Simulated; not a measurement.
# Ga2O4Cu2, RPBE +U: a self-consistent calculation at fixed positions

Program: an electronic-structure code (development build), plane waves with its own PAW datasets. The cell matches entry 1537363 of the Crystallography Open Database, at 1.005 times its volume per atom.

## Input

Lengths are in Å, energies in eV and positions fractional. Keys for the starting density, mixing and convergence are left out.

```yaml
crystal:
  lattice:
    - [11.18121931, 1.36572477, 2.59600684]
    - [5.20583539, 2.9333366, 0.0]
    - [0.76954852, -1.36572477, -2.59600684]
  atoms:
    - { symbol: Ga, position: [0.0, 0.5, 0.5] }
    - { symbol: Ga, position: [0.5, 0.5, 0.0] }
    - { symbol: O, position: [0.11, 0.11, 0.0] }
    - { symbol: O, position: [0.61, 0.11, 0.5] }
    - { symbol: O, position: [0.39, 0.89, 0.5] }
    - { symbol: O, position: [0.89, 0.89, 0.0] }
    - { symbol: Cu, position: [0.0, 0.0, 0.0], spin: 1.0 }
    - { symbol: Cu, position: [0.5, 0.0, 0.5], spin: 1.0 }
kpoints:
  mp_grid: { grid: [4, 7, 6], shift: [0.0, 0.0, 0.5] }
magnetization:
  spin_polarized: true
scf:
  occupations: { method: fermi_dirac }
  lower_state_search: "off"
hamiltonian:
  pseudopotentials: { kind: paw }
  xc: rpbe
  hubbard:
    projectors: all-electron-ortho-atomic
    sites: [{ species: Cu, l: d, u_eff: 3.13 }]
basis:
  ecutwfc: 420
```

## Result

- Free energy: -23114.1827 eV per cell, -2889.2728 eV per atom (its zero depends on the PAW datasets)
- Energy extrapolated to zero smearing: -23114.1826 eV per cell
- Valence electrons: 88
- k-points at the start of the run: 45
- Spin: collinear, with every site's spin moment under 0.01 μB

Electrons near each atom are the smooth valence density's integral over a sphere (radii in Å: Ga 1.40, O 0.95, Cu 1.40). The spheres may overlap, only waves up to 11 Å⁻¹ are summed, and the values aren't ionic charges.

| Atom | Electrons |
|---|---|
| Ga 1 | 12.80 |
| Ga 2 | 12.80 |
| O 3 | 5.77 |
| O 4 | 5.77 |
| O 5 | 5.77 |
| O 6 | 5.77 |
| Cu 7 | 18.79 |
| Cu 8 | 18.79 |

Long-wave Fourier components of the smooth valence density, as its integral over the cell times exp(-iG·r), in electrons:

| h k l | d, Å | Re | Im |
|---|---|---|---|
| 2 1 0 | 5.713 | 1.39 | 0.00 |
| 4 2 0 | 2.857 | 36.9 | 0.00 |
| 0 1 0 | 2.596 | 22.9 | 0.00 |
| 1 0 1 | 2.596 | 22.9 | 0.00 |
| 1 0 -1 | 2.596 | 22.9 | 0.00 |
| 2 0 0 | 2.511 | 45.8 | 0.00 |
| 1 1 1 | 2.511 | 45.8 | 0.00 |
| 1 1 -1 | 2.511 | 45.8 | 0.00 |
| 3 1 1 | 2.239 | 27.0 | 0.00 |
| 3 1 -1 | 2.239 | 27.0 | 0.00 |
| 2 2 0 | 2.239 | 27.0 | 0.00 |
| 4 1 0 | 2.085 | -3.01 | 0.00 |
| 3 2 1 | 2.085 | -3.01 | 0.00 |
| 3 2 -1 | 2.085 | -3.01 | 0.00 |

This state isn't known to be the ground state.
